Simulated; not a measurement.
# VO2, r2SCAN0: a self-consistent calculation at fixed positions

Program: an electronic-structure code (development build), plane waves with its own PAW datasets. The system is an isolated atom, molecule or cluster in a periodic box.

## Input

Lengths are in Å, energies in eV and positions fractional. Keys for the starting density, mixing and convergence are left out.

```yaml
crystal:
  lattice:
    - [12.084624, 0.0, 0.0]
    - [0.0, 12.084624, 0.0]
    - [0.0, 0.0, 12.084624]
  atoms:
    - { symbol: V, position: [0.597005377, 0.402117353, 0.466648407], spin: 2 }
    - { symbol: O, position: [0.5, 0.5, 0.5] }
    - { symbol: O, position: [0.599022883, 0.547747632, 0.488881618] }
kpoints:
  mp_grid: { grid: [1, 1, 1], shift: [0, 0, 0] }
magnetization:
  spin_polarized: true
scf:
  occupations: { method: fermi_dirac, width: 0.0189 }
hamiltonian:
  pseudopotentials: { kind: paw }
  xc: r2scan0
basis:
  ecutwfc: 500
```

## Result

- Free energy: -4045.4123 eV per cell, -1348.4708 eV per atom (its zero depends on the PAW datasets)
- Valence electrons: 25
- k-points at the start of the run: 1
- Spin: collinear
- Total spin moment of the cell: about 3.0 μB

Electrons near each atom are the smooth valence density's integral over a sphere (radii in Å: V 1.40, O 0.95). The spheres may overlap, only waves up to 11 Å⁻¹ are summed, and the values aren't ionic charges. The spin moments are the program's own, from other spheres that don't overlap.

| Atom | Electrons | Spin moment, μB |
|---|---|---|
| V 1 | 12.96 | 1.64 |
| O 2 | 5.96 | -0.12 |
| O 3 | 5.93 | -0.09 |

Long-wave Fourier components of the smooth valence density, as its integral over the cell times exp(-iG·r), in electrons:

| h k l | d, Å | Re | Im |
|---|---|---|---|
| 0 0 1 | 12.085 | -24.0 | -2.92 |
| 0 1 0 | 12.085 | -21.9 | -5.13 |
| 1 0 0 | 12.085 | -21.0 | 10.5 |
| 0 1 1 | 8.545 | 19.8 | 7.20 |
| 0 1 -1 | 8.545 | 22.3 | 2.41 |
| 1 0 1 | 8.545 | 21.8 | -7.68 |
| 1 0 -1 | 8.545 | 18.6 | -12.4 |
| 1 1 0 | 8.545 | 21.3 | -4.71 |
| 1 -1 0 | 8.545 | 15.7 | -12.9 |
| 1 1 1 | 6.977 | -20.8 | 2.00 |
| 1 1 -1 | 6.977 | -20.1 | 7.20 |
| 1 -1 1 | 6.977 | -17.5 | 11.1 |
| 1 -1 -1 | 6.977 | -12.9 | 13.5 |
| 0 0 2 | 6.042 | 21.4 | 5.24 |

This state isn't known to be the ground state.
